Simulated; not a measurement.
# LaAlO3, LDA: a self-consistent calculation at fixed positions

Program: an electronic-structure code (development build), plane waves with its own PAW datasets. The cell matches entry 2206576 of the Crystallography Open Database, at 0.976 times its volume per atom.

## Input

Lengths are in Å, energies in eV and positions fractional. Keys for the starting density, mixing and convergence are left out.

```yaml
crystal:
  lattice:
    - [3.76104, 0.0, 0.0]
    - [0.0, 3.76104, 0.0]
    - [0.0, 0.0, 3.76104]
  atoms:
    - { symbol: La, position: [0.0, 0.0, 0.0] }
    - { symbol: Al, position: [0.5, 0.5, 0.5] }
    - { symbol: O, position: [0.0, 0.5, 0.5] }
    - { symbol: O, position: [0.5, 0.0, 0.5] }
    - { symbol: O, position: [0.5, 0.5, 0.0] }
kpoints:
  mp_grid: { grid: [5, 5, 5], shift: [0.0, 0.0, 0.0] }
magnetization:
  spin_polarized: false
scf:
  occupations: { method: fermi_dirac }
  lower_state_search: "off"
hamiltonian:
  pseudopotentials: { kind: paw }
  xc: lda
basis:
  ecutwfc: 420
```

## Result

- Free energy: -8264.6182 eV per cell, -1652.9236 eV per atom (its zero depends on the PAW datasets)
- Energy extrapolated to zero smearing: -8264.6182 eV per cell
- Valence electrons: 32
- k-points at the start of the run: 10
- Spin: not polarised

Electrons near each atom are the smooth valence density's integral over a sphere (radii in Å: La 1.40, Al 1.40, O 0.95). The spheres may overlap, only waves up to 11 Å⁻¹ are summed, and the values aren't ionic charges.

| Atom | Electrons |
|---|---|
| La 1 | 8.21 |
| Al 2 | 4.27 |
| O 3 | 5.79 |
| O 4 | 5.79 |
| O 5 | 5.79 |

Long-wave Fourier components of the smooth valence density, as its integral over the cell times exp(-iG·r), in electrons:

| h k l | d, Å | Re | Im |
|---|---|---|---|
| 0 0 1 | 3.761 | -0.49 | 0.00 |
| 0 1 0 | 3.761 | -0.49 | 0.00 |
| 1 0 0 | 3.761 | -0.49 | 0.00 |
| 0 1 1 | 2.659 | -0.69 | 0.00 |
| 0 1 -1 | 2.659 | -0.69 | 0.00 |
| 1 0 1 | 2.659 | -0.69 | 0.00 |
| 1 0 -1 | 2.659 | -0.69 | 0.00 |
| 1 1 0 | 2.659 | -0.69 | 0.00 |
| 1 -1 0 | 2.659 | -0.69 | 0.00 |
| 1 1 1 | 2.171 | 12.1 | 0.00 |
| 1 1 -1 | 2.171 | 12.1 | 0.00 |
| 1 -1 1 | 2.171 | 12.1 | 0.00 |
| 1 -1 -1 | 2.171 | 12.1 | 0.00 |
| 0 0 2 | 1.881 | 9.28 | 0.00 |

This state isn't known to be the ground state.
